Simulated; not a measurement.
# TiNaSe2, a composed functional: a self-consistent calculation at fixed positions

Program: an electronic-structure code (development build), plane waves with its own PAW datasets. The cell is a known structure type with other elements put in, at an estimated volume. It was generated, and needn't be a real material.

## Input

Lengths are in Å, energies in eV and positions fractional. Keys for the starting density, mixing and convergence are left out.

```yaml
crystal:
  lattice:
    - [1.791771, 3.103436, 0.0]
    - [-1.791771, 3.103436, 0.0]
    - [-1.791771, 1.034475, 7.086508]
  atoms:
    - { symbol: Ti, position: [0.0, 0.0, 0.0] }
    - { symbol: Na, position: [0.5, 0.0, 0.5] }
    - { symbol: Se, position: [0.274, 0.452, 0.822] }
    - { symbol: Se, position: [0.726, 0.548, 0.178] }
kpoints:
  mp_grid: { grid: [4, 4, 2], shift: [0, 0, 0] }
magnetization:
  spin_polarized: false
scf:
  occupations: { method: gaussian, width: 0.2484 }
hamiltonian:
  pseudopotentials: { kind: paw }
  xc:
    exchange: pbe
    correlation: pbe
    exx: { coeff: 0.248, omega: 0.249 }
basis:
  ecutwfc: 420
```

## Result

The hybrid ran on the mesh above. Its free energy and density were then corrected to a 6×6×3 mesh, by adding the change that a PBE run showed between the two meshes.

- Free energy: -14930.6406 eV per cell, -3732.6601 eV per atom (its zero depends on the PAW datasets)
- Valence electrons: 53
- k-points at the start of the run: 14
- Spin: not polarised

Electrons near each atom are the smooth valence density's integral over a sphere (radii in Å: Ti 1.40, Na 1.40, Se 1.40). The spheres may overlap, only waves up to 11 Å⁻¹ are summed, and the values aren't ionic charges.

| Atom | Electrons |
|---|---|
| Ti 1 | 11.38 |
| Na 2 | 8.26 |
| Se 3 | 15.40 |
| Se 4 | 15.40 |

Long-wave Fourier components of the smooth valence density, as its integral over the cell times exp(-iG·r), in electrons:

| h k l | d, Å | Re | Im |
|---|---|---|---|
| 0 0 1 | 7.087 | 15.4 | 0.00 |
| 0 0 2 | 3.543 | 0.19 | 0.00 |
| 0 1 1 | 3.071 | -2.63 | 0.00 |
| 1 0 0 | 3.071 | -2.63 | 0.00 |
| 1 1 0 | 3.071 | -2.63 | 0.00 |
| 0 1 0 | 2.979 | -6.95 | 0.00 |
| 1 0 -1 | 2.979 | -6.95 | 0.00 |
| 1 1 1 | 2.979 | -6.95 | 0.00 |
| 0 1 2 | 2.680 | 29.6 | 0.00 |
| 1 0 1 | 2.680 | 29.6 | 0.00 |
| 1 1 -1 | 2.680 | 29.6 | 0.00 |
| 0 1 -1 | 2.507 | -13.1 | 0.00 |
| 1 0 -2 | 2.507 | -13.0 | 0.00 |
| 1 1 2 | 2.507 | -13.0 | 0.00 |

This state isn't known to be the ground state.
